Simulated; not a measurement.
# Cr2F10Ca2, PBE: a self-consistent calculation at fixed positions

Program: an electronic-structure code (development build), plane waves with its own PAW datasets. The cell is strained, with displaced atoms. It was generated, and needn't be a real material.

## Input

Lengths are in Å, energies in eV and positions fractional. Keys for the starting density, mixing and convergence are left out.

```yaml
crystal:
  lattice:
    - [4.550653, 3.25581, -0.002317]
    - [4.550654, -3.255811, -0.014795]
    - [3.33252, -0.013071, -6.805708]
  atoms:
    - { symbol: Cr, position: [0.981416, 0.006732, 0.013448] }
    - { symbol: Cr, position: [0.020272, 0.982961, 0.511735] }
    - { symbol: F, position: [0.788999, 0.782416, 0.128692] }
    - { symbol: F, position: [0.191605, 0.262549, 0.360648] }
    - { symbol: F, position: [0.264996, 0.183562, 0.893139] }
    - { symbol: F, position: [0.804765, 0.724904, 0.61623] }
    - { symbol: Ca, position: [0.535712, 0.456848, 0.746147] }
    - { symbol: Ca, position: [0.464882, 0.553493, 0.249122] }
    - { symbol: F, position: [0.713389, 0.305088, 0.044832] }
    - { symbol: F, position: [0.694029, 0.255336, 0.488709] }
    - { symbol: F, position: [0.307652, 0.675146, 0.952] }
    - { symbol: F, position: [0.313367, 0.713131, 0.517505] }
    - { symbol: F, position: [0.957223, 0.024609, 0.746398] }
    - { symbol: F, position: [0.052368, 0.905414, 0.264573] }
kpoints:
  mp_grid: { grid: [4, 4, 3], shift: [0.0, 0.0, 0.0] }
magnetization:
  spin_polarized: false
scf:
  occupations: { method: fermi_dirac }
  lower_state_search: "off"
hamiltonian:
  pseudopotentials: { kind: paw }
  xc: pbe
basis:
  ecutwfc: 420
```

## Result

- Free energy: -18485.3106 eV per cell, -1320.3793 eV per atom (its zero depends on the PAW datasets)
- Energy extrapolated to zero smearing: -18485.0105 eV per cell
- Valence electrons: 118
- k-points at the start of the run: 26
- Spin: not polarised

Electrons near each atom are the smooth valence density's integral over a sphere (radii in Å: Cr 1.40, F 0.96, Ca 1.40). The spheres may overlap, only waves up to 11 Å⁻¹ are summed, and the values aren't ionic charges.

| Atom | Electrons |
|---|---|
| Cr 1 | 14.52 |
| Cr 2 | 14.55 |
| F 3 | 6.79 |
| F 4 | 6.71 |
| F 5 | 6.72 |
| F 6 | 6.72 |
| Ca 7 | 8.60 |
| Ca 8 | 8.45 |
| F 9 | 6.74 |
| F 10 | 6.72 |
| F 11 | 6.72 |
| F 12 | 6.77 |
| F 13 | 6.77 |
| F 14 | 6.74 |

Long-wave Fourier components of the smooth valence density, as its integral over the cell times exp(-iG·r), in electrons:

| h k l | d, Å | Re | Im |
|---|---|---|---|
| 0 0 1 | 6.799 | -0.87 | -1.03 |
| 1 0 0 | 5.095 | 17.5 | -0.28 |
| 0 1 0 | 5.087 | 15.9 | 3.70 |
| 0 1 1 | 4.757 | 3.63 | -2.21 |
| 1 0 1 | 4.745 | -4.32 | -0.80 |
| 1 1 1 | 4.481 | -0.28 | 1.86 |
| 1 1 0 | 4.083 | 47.9 | 3.41 |
| 1 0 -1 | 3.630 | 0.21 | 3.42 |
| 0 1 -1 | 3.619 | -2.48 | -3.38 |
| 1 1 2 | 3.473 | 22.0 | -3.48 |
| 0 0 2 | 3.400 | 17.6 | -3.10 |
| 0 1 2 | 3.279 | 33.0 | -3.14 |
| 1 0 2 | 3.269 | 39.0 | -3.37 |
| 1 -1 0 | 3.256 | 40.2 | -3.60 |

This state isn't known to be the ground state.
